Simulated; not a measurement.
# Tl2La2Mg4, PBE: a self-consistent calculation at fixed positions

Program: an electronic-structure code (development build), plane waves with its own PAW datasets. The cell is a known structure type with other elements put in, then strained and with its atoms displaced. It was generated, and needn't be a real material.

## Input

Lengths are in Å, energies in eV and positions fractional. Keys for the starting density, mixing and convergence are left out.

```yaml
crystal:
  lattice:
    - [4.700353, 0.022488, -0.0884]
    - [2.323767, -5.618649, -0.117907]
    - [0.158358, -0.11243, -8.527924]
  atoms:
    - { symbol: Tl, position: [0.766427, 0.447535, 0.750399] }
    - { symbol: Tl, position: [0.210305, 0.545565, 0.244748] }
    - { symbol: La, position: [0.053884, 0.882937, 0.757437] }
    - { symbol: La, position: [0.948484, 0.135061, 0.248034] }
    - { symbol: Mg, position: [0.351123, 0.304317, 0.945304] }
    - { symbol: Mg, position: [0.656389, 0.674977, 0.450203] }
    - { symbol: Mg, position: [0.621744, 0.704517, 0.049848] }
    - { symbol: Mg, position: [0.341716, 0.287224, 0.543832] }
kpoints:
  mp_grid: { grid: [4, 3, 2], shift: [0.0, 0.5, 0.5] }
magnetization:
  spin_polarized: false
scf:
  occupations: { method: fermi_dirac }
  lower_state_search: "off"
hamiltonian:
  pseudopotentials: { kind: paw }
  xc: pbe
basis:
  ecutwfc: 420
```

## Result

- Free energy: -43085.0360 eV per cell, -5385.6295 eV per atom (its zero depends on the PAW datasets)
- Energy extrapolated to zero smearing: -43084.9542 eV per cell
- Valence electrons: 88
- k-points at the start of the run: 12
- Spin: not polarised

Electrons near each atom are the smooth valence density's integral over a sphere (radii in Å: Tl 1.40, La 1.40, Mg 1.40). The spheres may overlap, only waves up to 11 Å⁻¹ are summed, and the values aren't ionic charges.

| Atom | Electrons |
|---|---|
| Tl 1 | 11.49 |
| Tl 2 | 11.50 |
| La 3 | 8.16 |
| La 4 | 8.17 |
| Mg 5 | 8.89 |
| Mg 6 | 8.87 |
| Mg 7 | 8.88 |
| Mg 8 | 8.87 |

Long-wave Fourier components of the smooth valence density, as its integral over the cell times exp(-iG·r), in electrons:

| h k l | d, Å | Re | Im |
|---|---|---|---|
| 0 0 1 | 8.521 | 0.79 | -0.07 |
| 0 1 0 | 5.628 | -20.7 | -1.65 |
| 0 1 1 | 4.755 | 6.37 | 2.32 |
| 0 1 -1 | 4.640 | -5.28 | 0.08 |
| 1 0 0 | 4.351 | -4.37 | -0.84 |
| 1 1 0 | 4.320 | -4.15 | -2.24 |
| 0 0 2 | 4.261 | -4.89 | 0.78 |
| 1 1 1 | 3.924 | 5.96 | 2.22 |
| 1 0 1 | 3.914 | -7.16 | -1.97 |
| 1 0 -1 | 3.837 | 4.78 | -0.04 |
| 1 1 -1 | 3.785 | -2.61 | -0.41 |
| 0 1 2 | 3.441 | 1.28 | -0.42 |
| 0 1 -2 | 3.354 | -0.24 | 1.01 |
| 1 1 2 | 3.103 | -23.1 | -0.71 |

This state isn't known to be the ground state.
